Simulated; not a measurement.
# Sb4Te8Sn2, PBE: a self-consistent calculation at fixed positions

Program: an electronic-structure code (development build), plane waves with its own PAW datasets. The cell is a slab in vacuum. It was generated, and needn't be a real material.

## Input

Lengths are in Å, energies in eV and positions fractional. Keys for the starting density, mixing and convergence are left out.

```yaml
crystal:
  lattice:
    - [4.362339, 0.0, 0.0]
    - [-0.17364, 13.826612, 0.0]
    - [0.0, 0.0, 23.68146724]
  atoms:
    - { symbol: Sb, position: [0.40882, 0.706939, 0.35893046] }
    - { symbol: Sb, position: [0.949748, 0.763488, 0.51306211] }
    - { symbol: Sb, position: [0.387464, 0.326862, 0.4010092] }
    - { symbol: Sb, position: [0.999812, 0.367347, 0.55312731] }
    - { symbol: Te, position: [0.90047, 0.571222, 0.41750147] }
    - { symbol: Te, position: [0.472371, 0.644862, 0.58112265] }
    - { symbol: Te, position: [0.441754, 0.484429, 0.48221155] }
    - { symbol: Te, position: [0.014404, 0.541828, 0.64106954] }
    - { symbol: Sn, position: [0.886415, 0.999658, 0.38131951] }
    - { symbol: Sn, position: [0.48482, 0.056744, 0.52942047] }
    - { symbol: Te, position: [0.969418, 0.184798, 0.46928299] }
    - { symbol: Te, position: [0.50353, 0.236794, 0.62343164] }
    - { symbol: Te, position: [0.453311, 0.894856, 0.45184205] }
    - { symbol: Te, position: [0.989522, 0.936606, 0.59860751] }
kpoints:
  mp_grid: { grid: [4, 2, 1], shift: [0.5, 0.5, 0.0] }
magnetization:
  spin_polarized: false
scf:
  occupations: { method: fermi_dirac, width: 0.0188 }
hamiltonian:
  pseudopotentials: { kind: paw }
  xc: pbe
efield:
  axis: 3
  dipole_correction: true
basis:
  ecutwfc: 420
```

## Result

- Free energy: -93822.5863 eV per cell, -6701.6133 eV per atom (its zero depends on the PAW datasets)
- Energy extrapolated to zero smearing: -93822.5781 eV per cell
- Valence electrons: 216
- k-points at the start of the run: 4
- Spin: not polarised

Electrons near each atom are the smooth valence density's integral over a sphere (radii in Å: Sb 1.40, Te 1.40, Sn 1.40). The spheres may overlap, only waves up to 11 Å⁻¹ are summed, and the values aren't ionic charges.

| Atom | Electrons |
|---|---|
| Sb 1 | 12.84 |
| Sb 2 | 12.89 |
| Sb 3 | 12.87 |
| Sb 4 | 12.82 |
| Te 5 | 13.99 |
| Te 6 | 13.99 |
| Te 7 | 14.08 |
| Te 8 | 13.98 |
| Sn 9 | 12.02 |
| Sn 10 | 12.06 |
| Te 11 | 13.98 |
| Te 12 | 13.91 |
| Te 13 | 14.04 |
| Te 14 | 13.95 |

Long-wave Fourier components of the smooth valence density, as its integral over the cell times exp(-iG·r), in electrons:

| h k l | d, Å | Re | Im |
|---|---|---|---|
| 0 0 1 | 23.681 | -182 | 2.06 |
| 0 1 0 | 13.827 | -12.8 | 7.49 |
| 0 1 1 | 11.940 | 16.4 | -10.7 |
| 0 1 -1 | 11.940 | 0.34 | 1.57 |
| 0 0 2 | 11.841 | 100 | -1.96 |
| 0 1 2 | 8.994 | -6.73 | 4.46 |
| 0 1 -2 | 8.994 | 9.48 | -7.57 |
| 0 0 3 | 7.894 | -16.1 | -0.75 |
| 0 2 0 | 6.913 | 9.57 | -6.46 |
| 0 1 3 | 6.855 | -9.28 | 6.06 |
| 0 1 -3 | 6.855 | -8.33 | 4.81 |
| 0 2 1 | 6.636 | -5.77 | 6.13 |
| 0 2 -1 | 6.636 | -11.5 | -1.20 |
| 0 2 2 | 5.970 | 1.73 | 4.11 |

This state isn't known to be the ground state.
